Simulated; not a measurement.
# OH2, PBEsol: a self-consistent calculation at fixed positions

Program: an electronic-structure code (development build), plane waves with its own PAW datasets. The system is an isolated atom, molecule or cluster in a periodic box.

## Input

Lengths are in Å, energies in eV and positions fractional. Keys for the starting density, mixing and convergence are left out.

```yaml
crystal:
  lattice:
    - [11.504441, 0.0, 0.0]
    - [0.0, 11.190812, 0.0]
    - [0.0, 0.0, 10.395361]
  atoms:
    - { symbol: O, position: [0.465456106, 0.455846686, 0.499140077] }
    - { symbol: H, position: [0.443419568, 0.544153314, 0.509272021] }
    - { symbol: H, position: [0.556580432, 0.461212261, 0.490727979] }
kpoints:
  mp_grid: { grid: [1, 1, 1], shift: [0.0, 0.0, 0.0] }
magnetization:
  spin_polarized: false
scf:
  occupations: { method: methfessel_paxton, width: 0.0781 }
  lower_state_search: "off"
hamiltonian:
  pseudopotentials: { kind: paw }
  xc: pbesol
basis:
  ecutwfc: 420
```

## Result

- Free energy: -591.9369 eV per cell, -197.3123 eV per atom (its zero depends on the PAW datasets)
- Energy extrapolated to zero smearing: -591.9369 eV per cell
- Valence electrons: 8
- k-points at the start of the run: 1
- Spin: not polarised

Electrons near each atom are the smooth valence density's integral over a sphere (radii in Å: O 0.95, H 0.66). The spheres may overlap, only waves up to 11 Å⁻¹ are summed, and the values aren't ionic charges.

| Atom | Electrons |
|---|---|
| O 1 | 5.81 |
| H 2 | 0.91 |
| H 3 | 0.85 |

Long-wave Fourier components of the smooth valence density, as its integral over the cell times exp(-iG·r), in electrons:

| h k l | d, Å | Re | Im |
|---|---|---|---|
| 1 0 0 | 11.504 | -7.56 | -1.38 |
| 0 1 0 | 11.191 | -7.49 | -1.73 |
| 0 0 1 | 10.395 | -7.70 | -0.03 |
| 1 1 0 | 8.022 | 6.81 | 2.94 |
| 1 -1 0 | 8.022 | 7.35 | -0.36 |
| 1 0 1 | 7.713 | 7.29 | 1.36 |
| 1 0 -1 | 7.713 | 7.27 | 1.30 |
| 0 1 1 | 7.616 | 7.19 | 1.70 |
| 0 1 -1 | 7.616 | 7.23 | 1.64 |
| 1 1 1 | 6.351 | -6.55 | -2.86 |
| 1 1 -1 | 6.351 | -6.57 | -2.80 |
| 1 -1 1 | 6.351 | -7.12 | 0.31 |
| 1 -1 -1 | 6.351 | -7.06 | 0.38 |
| 2 0 0 | 5.752 | 6.38 | 2.49 |

This state isn't known to be the ground state.
